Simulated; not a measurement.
# Sr6B2N6, a composed functional: a self-consistent calculation at fixed positions

Program: an electronic-structure code (development build), plane waves with its own PAW datasets. The cell is a known structure type with other elements put in, then strained and with its atoms displaced. It was generated, and needn't be a real material.

## Input

Lengths are in Å, energies in eV and positions fractional. Keys for the starting density, mixing and convergence are left out.

```yaml
crystal:
  lattice:
    - [7.28046, 0.056048, 0.019186]
    - [-3.591691, 6.338375, -0.003862]
    - [0.013686, 0.00472, 5.247302]
  atoms:
    - { symbol: Sr, position: [0.359916, 0.284978, 0.258513] }
    - { symbol: Sr, position: [0.062626, 0.358942, 0.789278] }
    - { symbol: Sr, position: [0.726504, 0.059189, 0.258824] }
    - { symbol: Sr, position: [0.675478, 0.73348, 0.761466] }
    - { symbol: Sr, position: [0.911187, 0.636418, 0.25698] }
    - { symbol: Sr, position: [0.279707, 0.928072, 0.72043] }
    - { symbol: B, position: [0.345361, 0.668356, 0.24141] }
    - { symbol: B, position: [0.67085, 0.326922, 0.702307] }
    - { symbol: "N", position: [0.108229, 0.395596, 0.240626] }
    - { symbol: "N", position: [0.689161, 0.095104, 0.739194] }
    - { symbol: "N", position: [0.608567, 0.710797, 0.281105] }
    - { symbol: "N", position: [0.896487, 0.601794, 0.735791] }
    - { symbol: "N", position: [0.298658, 0.914928, 0.262091] }
    - { symbol: "N", position: [0.408521, 0.331108, 0.755423] }
kpoints:
  mp_grid: { grid: [3, 3, 4], shift: [0.5, 0.5, 0.5] }
magnetization:
  spin_polarized: false
scf:
  occupations: { method: cold, width: 0.2412 }
  lower_state_search: "off"
hamiltonian:
  pseudopotentials: { kind: paw }
  xc: { exchange: { rpw86: 0.71, slater: 0.29 }, correlation: lda }
basis:
  ecutwfc: 420
```

## Result

- Free energy: -24092.0935 eV per cell, -1720.8638 eV per atom (its zero depends on the PAW datasets)
- Energy extrapolated to zero smearing: -24092.0935 eV per cell
- Valence electrons: 96
- k-points at the start of the run: 18
- Spin: not polarised

Electrons near each atom are the smooth valence density's integral over a sphere (radii in Å: Sr 1.40, B 1.15, N 1.02). The spheres may overlap, only waves up to 11 Å⁻¹ are summed, and the values aren't ionic charges.

| Atom | Electrons |
|---|---|
| Sr 1 | 8.25 |
| Sr 2 | 8.24 |
| Sr 3 | 8.27 |
| Sr 4 | 8.30 |
| Sr 5 | 8.19 |
| Sr 6 | 8.19 |
| B 7 | 2.49 |
| B 8 | 2.58 |
| N 9 | 4.77 |
| N 10 | 4.80 |
| N 11 | 4.84 |
| N 12 | 4.82 |
| N 13 | 4.71 |
| N 14 | 4.69 |

Long-wave Fourier components of the smooth valence density, as its integral over the cell times exp(-iG·r), in electrons:

| h k l | d, Å | Re | Im |
|---|---|---|---|
| 0 1 0 | 6.366 | -3.72 | 0.67 |
| 1 0 0 | 6.362 | -3.26 | 2.47 |
| 1 -1 0 | 6.278 | -2.07 | -0.21 |
| 0 0 1 | 5.247 | -2.27 | -0.33 |
| 1 0 1 | 4.059 | -1.71 | 0.08 |
| 0 1 1 | 4.053 | 0.36 | -2.27 |
| 0 1 -1 | 4.046 | -4.74 | -1.24 |
| 1 0 -1 | 4.037 | 6.23 | -1.69 |
| 1 -1 1 | 4.034 | 4.79 | 1.91 |
| 1 -1 -1 | 4.019 | -3.14 | 4.62 |
| 1 1 0 | 3.691 | -22.0 | 0.79 |
| 1 -2 0 | 3.642 | -20.5 | -0.08 |
| 2 -1 0 | 3.640 | -19.9 | 1.71 |
| 0 2 0 | 3.183 | -5.95 | 2.77 |

This state isn't known to be the ground state.
